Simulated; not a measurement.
# LaAu3Ga3Ho, a composed functional +U: a self-consistent calculation at fixed positions

Program: an electronic-structure code (development build), plane waves with its own PAW datasets. The cell is a stack of two films. It was generated, and needn't be a real material.

## Input

Lengths are in Å, energies in eV and positions fractional. Keys for the starting density, mixing and convergence are left out.

```yaml
crystal:
  lattice:
    - [4.44235, 0.008859, -0.051553]
    - [2.230789, 4.861288, 0.053936]
    - [-0.091349, 0.130146, 7.914545]
  atoms:
    - { symbol: La, position: [0.698021, 0.349162, 0.289347] }
    - { symbol: Au, position: [0.016101, 0.721736, 0.506768] }
    - { symbol: Ga, position: [0.974611, 0.801583, 0.130778] }
    - { symbol: Ga, position: [0.397118, 0.941922, 0.440871] }
    - { symbol: Ga, position: [0.315661, 0.041005, 0.078838] }
    - { symbol: Ho, position: [0.663175, 0.551477, 0.663693] }
    - { symbol: Au, position: [0.999065, 0.860224, 0.848885] }
    - { symbol: Au, position: [0.319943, 0.240873, 0.85185] }
kpoints:
  mp_grid: { grid: [5, 4, 3], shift: [0.0, 0.5, 0.0] }
magnetization:
  spin_polarized: true
scf:
  occupations: { method: fermi_dirac, width: 0.1066 }
hamiltonian:
  pseudopotentials: { kind: paw }
  xc: { exchange: r2scan, correlation: pbe }
  hubbard:
    projectors: all-electron-ortho-atomic
    sites: [{ species: Ho, l: f, u_eff: 4.36 }]
basis:
  ecutwfc: 500
```

## Result

- Free energy: -68447.8908 eV per cell, -8555.9864 eV per atom (its zero depends on the PAW datasets)
- Energy extrapolated to zero smearing: -68447.8179 eV per cell
- Valence electrons: 128
- k-points at the start of the run: 30
- Spin: collinear
- Total spin moment of the cell: about 4.2 μB

Electrons near each atom are the smooth valence density's integral over a sphere (radii in Å: La 1.40, Au 1.40, Ga 1.40, Ho 1.40). The spheres may overlap, only waves up to 11 Å⁻¹ are summed, and the values aren't ionic charges. The spin moments are the program's own, from other spheres that don't overlap.

| Atom | Electrons | Spin moment, μB |
|---|---|---|
| La 1 | 8.28 | 0.01 |
| Au 2 | 18.20 | 0.00 |
| Ga 3 | 12.39 | 0.00 |
| Ga 4 | 12.28 | 0.00 |
| Ga 5 | 12.79 | 0.00 |
| Ho 6 | 19.05 | 4.03 |
| Au 7 | 18.03 | 0.00 |
| Au 8 | 18.14 | 0.00 |

Eigenvalues of the Hubbard occupation matrices (spin up; spin down):

- Ho 6 4f: 1.00 1.00 1.00 1.00 1.00 1.00 1.00; 0.01 0.01 0.01 0.01 1.00 1.00 1.00

Long-wave Fourier components of the smooth valence density, as its integral over the cell times exp(-iG·r), in electrons:

| h k l | d, Å | Re | Im |
|---|---|---|---|
| 0 0 1 | 7.910 | -1.41 | 17.6 |
| 0 1 0 | 4.855 | 12.4 | 23.2 |
| 0 1 1 | 4.200 | 19.5 | -29.5 |
| 0 1 -1 | 4.078 | 19.1 | -4.68 |
| 1 1 0 | 4.046 | -6.67 | 6.99 |
| 1 0 0 | 4.032 | 10.3 | -9.56 |
| 0 0 2 | 3.955 | 5.63 | 2.86 |
| 1 0 -1 | 3.644 | 7.84 | -14.6 |
| 1 1 -1 | 3.613 | -2.06 | 12.8 |
| 1 1 1 | 3.591 | -5.38 | 9.86 |
| 1 0 1 | 3.543 | 4.23 | -15.4 |
| 0 1 2 | 3.117 | 28.3 | 27.8 |
| 0 1 -2 | 3.018 | 0.56 | -0.03 |
| 1 0 -2 | 2.874 | -10.8 | -14.9 |

This state isn't known to be the ground state. An open f shell has many self-consistent states, and a run often ends in a higher one.
